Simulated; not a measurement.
# Si2NK2Pb2, r2SCAN: a self-consistent calculation at fixed positions

Program: an electronic-structure code (development build), plane waves with its own PAW datasets. The cell is a known structure type with other elements put in, at an estimated volume. It was generated, and needn't be a real material.

## Input

Lengths are in Å, energies in eV and positions fractional. Keys for the starting density, mixing and convergence are left out.

```yaml
crystal:
  lattice:
    - [2.833284, 4.907388, 0.0]
    - [-2.833284, 4.907388, 0.0]
    - [0.0, 0.0, 7.639298]
  atoms:
    - { symbol: Si, position: [0.0, 0.0, 0.28] }
    - { symbol: Si, position: [0.0, 0.0, 0.72] }
    - { symbol: "N", position: [0.0, 0.0, 0.5] }
    - { symbol: K, position: [0.3333, 0.3334, 0.5] }
    - { symbol: K, position: [0.6667, 0.6666, 0.5] }
    - { symbol: Pb, position: [0.3333, 0.3334, 0.0] }
    - { symbol: Pb, position: [0.6667, 0.6666, 0.0] }
kpoints:
  mp_grid: { grid: [4, 4, 3], shift: [0.0, 0.0, 0.0] }
magnetization:
  spin_polarized: false
scf:
  occupations: { method: fermi_dirac }
  lower_state_search: "off"
hamiltonian:
  pseudopotentials: { kind: paw }
  xc: r2scan
basis:
  ecutwfc: 500
```

## Result

- Free energy: -28588.6367 eV per cell, -4084.0910 eV per atom (its zero depends on the PAW datasets)
- Energy extrapolated to zero smearing: -28588.5938 eV per cell
- Valence electrons: 59
- k-points at the start of the run: 14
- Spin: not polarised

Electrons near each atom are the smooth valence density's integral over a sphere (radii in Å: Si 1.40, N 1.02, K 1.40, Pb 1.40). The spheres may overlap, only waves up to 11 Å⁻¹ are summed, and the values aren't ionic charges.

| Atom | Electrons |
|---|---|
| Si 1 | 3.62 |
| Si 2 | 3.62 |
| N 3 | 5.10 |
| K 4 | 7.83 |
| K 5 | 7.83 |
| Pb 6 | 11.91 |
| Pb 7 | 11.91 |

Long-wave Fourier components of the smooth valence density, as its integral over the cell times exp(-iG·r), in electrons:

| h k l | d, Å | Re | Im |
|---|---|---|---|
| 0 0 1 | 7.639 | 3.35 | 0.00 |
| 0 1 0 | 4.907 | -8.23 | 0.00 |
| 1 0 0 | 4.907 | -8.21 | 0.00 |
| 1 1 0 | 4.907 | -8.21 | 0.00 |
| 0 1 1 | 4.129 | -8.38 | 0.00 |
| 0 1 -1 | 4.129 | -8.38 | 0.00 |
| 1 0 1 | 4.129 | -8.38 | 0.00 |
| 1 0 -1 | 4.129 | -8.38 | 0.00 |
| 1 1 1 | 4.129 | -8.38 | 0.00 |
| 1 1 -1 | 4.129 | -8.38 | 0.00 |
| 0 0 2 | 3.820 | 30.9 | 0.00 |
| 0 1 2 | 3.014 | -10.9 | 0.00 |
| 0 1 -2 | 3.014 | -10.9 | 0.00 |
| 1 0 2 | 3.014 | -10.9 | 0.00 |

This state isn't known to be the ground state.
